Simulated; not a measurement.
# C2Cl2O4Pb2, a composed functional: a self-consistent calculation at fixed positions

Program: an electronic-structure code (development build), plane waves with its own PAW datasets. The cell is a slab in vacuum. It was generated, and needn't be a real material.

## Input

Lengths are in Å, energies in eV and positions fractional. Keys for the starting density, mixing and convergence are left out.

```yaml
crystal:
  lattice:
    - [3.877839, 0.0, 0.0]
    - [0.206725, 9.81638, 0.0]
    - [0.0, 0.0, 14.187128]
  atoms:
    - { symbol: C, position: [0.306844, 0.551286, 0.184644] }
    - { symbol: C, position: [0.606392, 0.530979, 0.105925] }
    - { symbol: Cl, position: [0.257001, 0.90378, 0.079965] }
    - { symbol: Cl, position: [0.654663, 0.179206, 0.212216] }
    - { symbol: O, position: [0.26272, 0.674843, 0.229645] }
    - { symbol: O, position: [0.151683, 0.440156, 0.195818] }
    - { symbol: O, position: [0.660366, 0.406188, 0.058456] }
    - { symbol: O, position: [0.759378, 0.632726, 0.093971] }
    - { symbol: Pb, position: [0.712158, 0.837587, 0.225931] }
    - { symbol: Pb, position: [0.207645, 0.240346, 0.066582] }
kpoints:
  mp_grid: { grid: [5, 2, 1], shift: [0.5, 0.5, 0.0] }
magnetization:
  spin_polarized: false
scf:
  occupations: { method: fermi_dirac }
  lower_state_search: "off"
hamiltonian:
  pseudopotentials: { kind: paw }
  xc:
    exchange: { pbe: { weight: 1.0, kappa: 0.464, mu: 0.2371 } }
    correlation: { pbe: { weight: 1.0, beta: 0.0743 } }
basis:
  ecutwfc: 420
```

## Result

- Free energy: -28732.4424 eV per cell, -2873.2442 eV per atom (its zero depends on the PAW datasets)
- Energy extrapolated to zero smearing: -28732.4424 eV per cell
- Valence electrons: 74
- k-points at the start of the run: 5
- Spin: not polarised

Electrons near each atom are the smooth valence density's integral over a sphere (radii in Å: C 1.06, Cl 1.28, O 0.95, Pb 1.40). The spheres may overlap, only waves up to 11 Å⁻¹ are summed, and the values aren't ionic charges.

| Atom | Electrons |
|---|---|
| C 1 | 5.02 |
| C 2 | 5.31 |
| Cl 3 | 6.13 |
| Cl 4 | 6.14 |
| O 5 | 5.77 |
| O 6 | 5.87 |
| O 7 | 5.73 |
| O 8 | 6.01 |
| Pb 9 | 11.75 |
| Pb 10 | 11.75 |

Long-wave Fourier components of the smooth valence density, as its integral over the cell times exp(-iG·r), in electrons:

| h k l | d, Å | Re | Im |
|---|---|---|---|
| 0 0 1 | 14.187 | 39.7 | -51.6 |
| 0 1 0 | 9.816 | -8.41 | 1.94 |
| 0 1 1 | 8.072 | 0.20 | -1.28 |
| 0 1 -1 | 8.072 | -14.2 | -11.2 |
| 0 0 2 | 7.094 | -10.8 | -40.9 |
| 0 1 2 | 5.750 | -3.91 | -6.38 |
| 0 1 -2 | 5.750 | 0.15 | -22.8 |
| 0 2 0 | 4.908 | -9.17 | 4.96 |
| 0 0 3 | 4.729 | -13.7 | -5.80 |
| 0 2 1 | 4.638 | -1.12 | 9.20 |
| 0 2 -1 | 4.638 | -6.15 | -3.25 |
| 0 1 3 | 4.260 | -8.38 | -1.08 |
| 0 1 -3 | 4.260 | 16.5 | -12.4 |
| 0 2 2 | 4.036 | 2.99 | 2.43 |

This state isn't known to be the ground state.
